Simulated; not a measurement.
# Rb2O4H6, r2SCAN: a self-consistent calculation at fixed positions

Program: an electronic-structure code (development build), plane waves with its own PAW datasets. The cell is a known structure type with other elements put in, at an estimated volume, with no exact symmetry. It was generated, and needn't be a real material.

## Input

Lengths are in Å, energies in eV and positions fractional. Keys for the starting density, mixing and convergence are left out.

```yaml
crystal:
  lattice:
    - [0.03794219, 4.34180251, -0.04485654]
    - [4.20448764, 0.03794219, -0.04684266]
    - [2.20389541, 2.26904746, -7.50861612]
  atoms:
    - { symbol: Rb, position: [0.897443, 0.139657, 0.740155] }
    - { symbol: Rb, position: [0.142367, 0.848492, 0.239583] }
    - { symbol: O, position: [0.720989, 0.427799, 0.088114] }
    - { symbol: O, position: [0.434602, 0.70737, 0.598182] }
    - { symbol: O, position: [0.282977, 0.529448, 0.905322] }
    - { symbol: O, position: [0.523158, 0.295817, 0.409019] }
    - { symbol: H, position: [0.613452, 0.377246, 0.233113] }
    - { symbol: H, position: [0.414658, 0.647399, 0.743086] }
    - { symbol: H, position: [0.464302, 0.506324, 0.99468] }
    - { symbol: H, position: [0.455466, 0.972863, 0.497651] }
    - { symbol: H, position: [0.006595, 0.521103, 0.003172] }
    - { symbol: H, position: [0.488661, 0.506946, 0.499976] }
kpoints:
  mp_grid: { grid: [4, 5, 3], shift: [0.0, 0.5, 0.0] }
magnetization:
  spin_polarized: false
scf:
  occupations: { method: fermi_dirac }
  lower_state_search: "off"
hamiltonian:
  pseudopotentials: { kind: paw }
  xc: r2scan
basis:
  ecutwfc: 500
```

## Result

- Free energy: -8928.9399 eV per cell, -744.0783 eV per atom (its zero depends on the PAW datasets)
- Energy extrapolated to zero smearing: -8928.9399 eV per cell
- Valence electrons: 48
- k-points at the start of the run: 31
- Spin: not polarised

Electrons near each atom are the smooth valence density's integral over a sphere (radii in Å: Rb 1.40, O 0.95, H 0.66). The spheres may overlap, only waves up to 11 Å⁻¹ are summed, and the values aren't ionic charges.

| Atom | Electrons |
|---|---|
| Rb 1 | 7.45 |
| Rb 2 | 7.45 |
| O 3 | 5.84 |
| O 4 | 5.91 |
| O 5 | 5.85 |
| O 6 | 5.77 |
| H 7 | 0.90 |
| H 8 | 0.92 |
| H 9 | 0.68 |
| H 10 | 0.77 |
| H 11 | 0.78 |
| H 12 | 0.69 |

Long-wave Fourier components of the smooth valence density, as its integral over the cell times exp(-iG·r), in electrons:

| h k l | d, Å | Re | Im |
|---|---|---|---|
| 0 0 1 | 7.460 | 0.19 | 0.37 |
| 1 0 1 | 4.191 | 8.13 | 1.72 |
| 1 0 0 | 4.145 | -6.40 | -2.61 |
| 0 1 1 | 4.069 | -6.75 | -0.53 |
| 0 1 0 | 4.023 | -8.12 | -0.86 |
| 0 0 2 | 3.730 | -1.07 | -1.48 |
| 1 0 2 | 3.304 | -4.88 | -0.65 |
| 0 1 2 | 3.246 | -4.65 | -2.26 |
| 1 0 -1 | 3.237 | 6.03 | 0.16 |
| 0 1 -1 | 3.176 | -5.93 | -0.53 |
| 1 1 1 | 3.046 | 1.26 | 0.25 |
| 1 -1 0 | 2.994 | -1.94 | 0.40 |
| 1 1 2 | 2.851 | -18.9 | -1.52 |
| 1 1 0 | 2.791 | 17.2 | 0.27 |

This state isn't known to be the ground state.
